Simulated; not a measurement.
# Si4Ho2NbN, a composed functional +U: a self-consistent calculation at fixed positions

Program: an electronic-structure code (development build), plane waves with its own PAW datasets. The cell is a stack of two films. It was generated, and needn't be a real material.

## Input

Lengths are in Å, energies in eV and positions fractional. Keys for the starting density, mixing and convergence are left out.

```yaml
crystal:
  lattice:
    - [3.403842, 0.005999, 0.045214]
    - [0.945099, 3.257655, -0.016042]
    - [0.159231, -0.108468, 12.086632]
  atoms:
    - { symbol: Si, position: [0.026496, 0.04756, 0.284123], spin: 0.0 }
    - { symbol: Si, position: [0.075981, 0.98447, 0.671969], spin: 0.0 }
    - { symbol: Si, position: [0.41594, 0.36077, 0.272978], spin: 0.0 }
    - { symbol: Si, position: [0.395884, 0.370857, 0.676424], spin: 0.0 }
    - { symbol: Ho, position: [0.729534, 0.665765, 0.105072], spin: 2.8 }
    - { symbol: Ho, position: [0.71741, 0.712923, 0.47424], spin: -2.8 }
    - { symbol: Nb, position: [0.28563, 0.8666, 0.883751], spin: 0.7 }
    - { symbol: "N", position: [0.754186, 0.37985, 0.874367], spin: 0.0 }
  symmetry: { detect: false, time_reversal: true }
kpoints:
  mp_grid: { grid: [6, 6, 2], shift: [0.0, 0.0, 0.0] }
magnetization:
  spin_polarized: true
scf:
  occupations: { method: fermi_dirac }
hamiltonian:
  pseudopotentials: { kind: paw }
  xc: { exchange: r2scan, correlation: pbesol }
  hubbard:
    projectors: all-electron-ortho-atomic
    sites: [{ species: Ho, l: f, u_eff: 7.23 }]
basis:
  ecutwfc: 500
```

## Result

- Free energy: -30205.1591 eV per cell, -3775.6449 eV per atom (its zero depends on the PAW datasets)
- Energy extrapolated to zero smearing: -30205.1059 eV per cell
- Valence electrons: 76
- k-points at the start of the run: 40
- Spin: collinear
- Total spin moment of the cell: about 0.3 μB

Electrons near each atom are the smooth valence density's integral over a sphere (radii in Å: Si 1.40, Ho 1.40, Nb 1.40, N 1.02). The spheres may overlap, only waves up to 11 Å⁻¹ are summed, and the values aren't ionic charges. The spin moments are the program's own, from other spheres that don't overlap.

| Atom | Electrons | Spin moment, μB |
|---|---|---|
| Si 1 | 4.39 | 0.00 |
| Si 2 | 4.32 | 0.00 |
| Si 3 | 4.43 | 0.00 |
| Si 4 | 4.23 | 0.00 |
| Ho 5 | 18.92 | 4.12 |
| Ho 6 | 18.84 | -4.13 |
| Nb 7 | 11.45 | 0.06 |
| N 8 | 4.89 | -0.01 |

Long-wave Fourier components of the smooth valence density, as its integral over the cell times exp(-iG·r), in electrons:

| h k l | d, Å | Re | Im |
|---|---|---|---|
| 0 0 1 | 12.082 | 3.97 | -4.66 |
| 0 0 2 | 6.041 | 14.1 | 0.57 |
| 0 0 3 | 4.027 | -22.2 | -9.12 |
| 1 0 0 | 3.266 | -5.87 | 21.7 |
| 0 1 0 | 3.256 | -7.23 | 26.5 |
| 1 0 1 | 3.178 | 13.3 | -3.92 |
| 0 1 -1 | 3.158 | -8.07 | -7.04 |
| 0 1 1 | 3.130 | 5.92 | 5.10 |
| 1 0 -1 | 3.129 | -13.0 | -4.92 |
| 0 0 4 | 3.021 | -10.1 | 3.77 |
| 1 0 2 | 2.910 | 7.43 | 15.4 |
| 0 1 -2 | 2.888 | -8.61 | 9.63 |
| 0 1 2 | 2.845 | -0.12 | 23.7 |
| 1 0 -2 | 2.837 | -13.6 | 16.1 |

This state isn't known to be the ground state. An open f shell has many self-consistent states, and a run often ends in a higher one.
